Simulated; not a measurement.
# Yb2Os4, PBE: a self-consistent calculation at fixed positions

Program: an electronic-structure code (development build), plane waves with its own PAW datasets. The cell is a known structure type with other elements put in, at an estimated volume. It was generated, and needn't be a real material.

## Input

Lengths are in Å, energies in eV and positions fractional. Keys for the starting density, mixing and convergence are left out.

```yaml
crystal:
  lattice:
    - [0.0, 3.666898, 3.666898]
    - [3.666898, 0.0, 3.666898]
    - [3.666898, 3.666898, 0.0]
  atoms:
    - { symbol: Yb, position: [0.0, 0.0, 0.0] }
    - { symbol: Yb, position: [0.25, 0.25, 0.25] }
    - { symbol: Os, position: [0.625, 0.625, 0.625] }
    - { symbol: Os, position: [0.125, 0.625, 0.625] }
    - { symbol: Os, position: [0.625, 0.625, 0.125] }
    - { symbol: Os, position: [0.625, 0.125, 0.625] }
kpoints:
  mp_grid: { grid: [4, 4, 4], shift: [0.0, 0.0, 0.0] }
magnetization:
  spin_polarized: false
scf:
  occupations: { method: methfessel_paxton, width: 0.1444 }
  lower_state_search: "off"
hamiltonian:
  pseudopotentials: { kind: paw }
  xc: pbe
basis:
  ecutwfc: 420
```

## Result

- Free energy: -73128.2100 eV per cell, -12188.0350 eV per atom (its zero depends on the PAW datasets)
- Energy extrapolated to zero smearing: -73128.2119 eV per cell
- Valence electrons: 112
- k-points at the start of the run: 8
- Spin: not polarised

Electrons near each atom are the smooth valence density's integral over a sphere (radii in Å: Yb 1.40, Os 1.40). The spheres may overlap, only waves up to 11 Å⁻¹ are summed, and the values aren't ionic charges.

| Atom | Electrons |
|---|---|
| Yb 1 | 22.32 |
| Yb 2 | 22.32 |
| Os 3 | 15.22 |
| Os 4 | 15.22 |
| Os 5 | 15.22 |
| Os 6 | 15.22 |

Long-wave Fourier components of the smooth valence density, as the integral over the cell of the density times exp(-iG·r), in electrons:

| h k l | d, Å | Re | Im |
|---|---|---|---|
| 1 1 1 | 4.234 | 2.64 | 2.64 |
| 0 0 1 | 4.234 | 2.64 | -2.64 |
| 0 1 0 | 4.234 | 2.64 | -2.64 |
| 1 0 0 | 4.234 | 2.64 | -2.64 |
| 1 1 2 | 2.593 | 29.7 | 0.00 |
| 1 -1 0 | 2.593 | 29.7 | 0.00 |
| 0 1 -1 | 2.593 | 29.7 | 0.00 |
| 1 0 -1 | 2.593 | 29.7 | 0.00 |
| 1 2 1 | 2.593 | 29.7 | 0.00 |
| 2 1 1 | 2.593 | 29.7 | 0.00 |
| 0 1 2 | 2.211 | 21.6 | 21.6 |
| 0 2 1 | 2.211 | 21.6 | 21.6 |
| 1 0 2 | 2.211 | 21.6 | 21.6 |
| 1 -1 1 | 2.211 | 21.6 | -21.6 |

This state isn't known to be the ground state.
